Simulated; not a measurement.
# Al2O4Cl2Bi2I2, a composed functional: a self-consistent calculation at fixed positions

Program: an electronic-structure code (development build), plane waves with its own PAW datasets. The cell is a stack of two films. It was generated, and needn't be a real material.

## Input

Lengths are in Å, energies in eV and positions fractional. Keys for the starting density, mixing and convergence are left out.

```yaml
crystal:
  lattice:
    - [3.809402, -0.037743, 0.104043]
    - [0.072936, -7.22491, 0.056428]
    - [0.219563, -0.061621, 7.983211]
  atoms:
    - { symbol: Al, position: [0.606866, 0.63077, 0.098435] }
    - { symbol: Al, position: [0.103132, 0.455971, 0.312729] }
    - { symbol: O, position: [0.113142, 0.510902, 0.114453] }
    - { symbol: O, position: [0.668386, 0.636238, 0.328775] }
    - { symbol: Cl, position: [0.112796, 0.880156, 0.107011] }
    - { symbol: Cl, position: [0.618465, 0.293047, 0.301199] }
    - { symbol: Bi, position: [0.36423, 0.135599, 0.605925] }
    - { symbol: Bi, position: [0.837474, 0.849055, 0.871882] }
    - { symbol: O, position: [0.364616, 0.004678, 0.877644] }
    - { symbol: O, position: [0.779418, 0.007021, 0.605365] }
    - { symbol: I, position: [0.366559, 0.649523, 0.578146] }
    - { symbol: I, position: [0.888638, 0.346004, 0.844346] }
kpoints:
  mp_grid: { grid: [5, 3, 3], shift: [0.0, 0.0, 0.0] }
magnetization:
  spin_polarized: false
scf:
  occupations: { method: fermi_dirac, width: 0.0218 }
  lower_state_search: "off"
hamiltonian:
  pseudopotentials: { kind: paw }
  xc:
    exchange: { pbe: { weight: 1.0, kappa: 0.915, mu: 0.1491 } }
    correlation: pbesol
basis:
  ecutwfc: 420
```

## Result

- Free energy: -44938.3076 eV per cell, -3744.8590 eV per atom (its zero depends on the PAW datasets)
- Energy extrapolated to zero smearing: -44938.3073 eV per cell
- Valence electrons: 108
- k-points at the start of the run: 23
- Spin: not polarised

Electrons near each atom are the smooth valence density's integral over a sphere (radii in Å: Al 1.40, O 0.95, Cl 1.28, Bi 1.40, I 1.40). The spheres may overlap, only waves up to 11 Å⁻¹ are summed, and the values aren't ionic charges.

| Atom | Electrons |
|---|---|
| Al 1 | 2.61 |
| Al 2 | 3.46 |
| O 3 | 5.82 |
| O 4 | 5.69 |
| Cl 5 | 6.49 |
| Cl 6 | 6.39 |
| Bi 7 | 13.20 |
| Bi 8 | 13.14 |
| O 9 | 5.66 |
| O 10 | 5.80 |
| I 11 | 15.08 |
| I 12 | 15.15 |

Long-wave Fourier components of the smooth valence density, as its integral over the cell times exp(-iG·r), in electrons:

| h k l | d, Å | Re | Im |
|---|---|---|---|
| 0 0 1 | 7.974 | -1.05 | 23.5 |
| 0 1 0 | 7.223 | -0.23 | 4.17 |
| 0 1 1 | 5.393 | 6.76 | 15.4 |
| 0 1 -1 | 5.314 | -2.77 | -12.9 |
| 0 0 2 | 3.987 | 0.34 | -1.26 |
| 1 0 0 | 3.805 | -0.88 | 2.31 |
| 0 2 0 | 3.612 | -0.78 | -0.69 |
| 0 1 2 | 3.512 | 9.76 | 6.55 |
| 1 0 1 | 3.509 | 21.8 | 11.0 |
| 0 1 -2 | 3.469 | -0.86 | 11.0 |
| 1 1 0 | 3.393 | -0.52 | -1.96 |
| 1 0 -1 | 3.363 | 23.7 | 6.49 |
| 1 -1 0 | 3.340 | -5.52 | 1.62 |
| 0 2 1 | 3.308 | 0.12 | 29.4 |

This state isn't known to be the ground state.
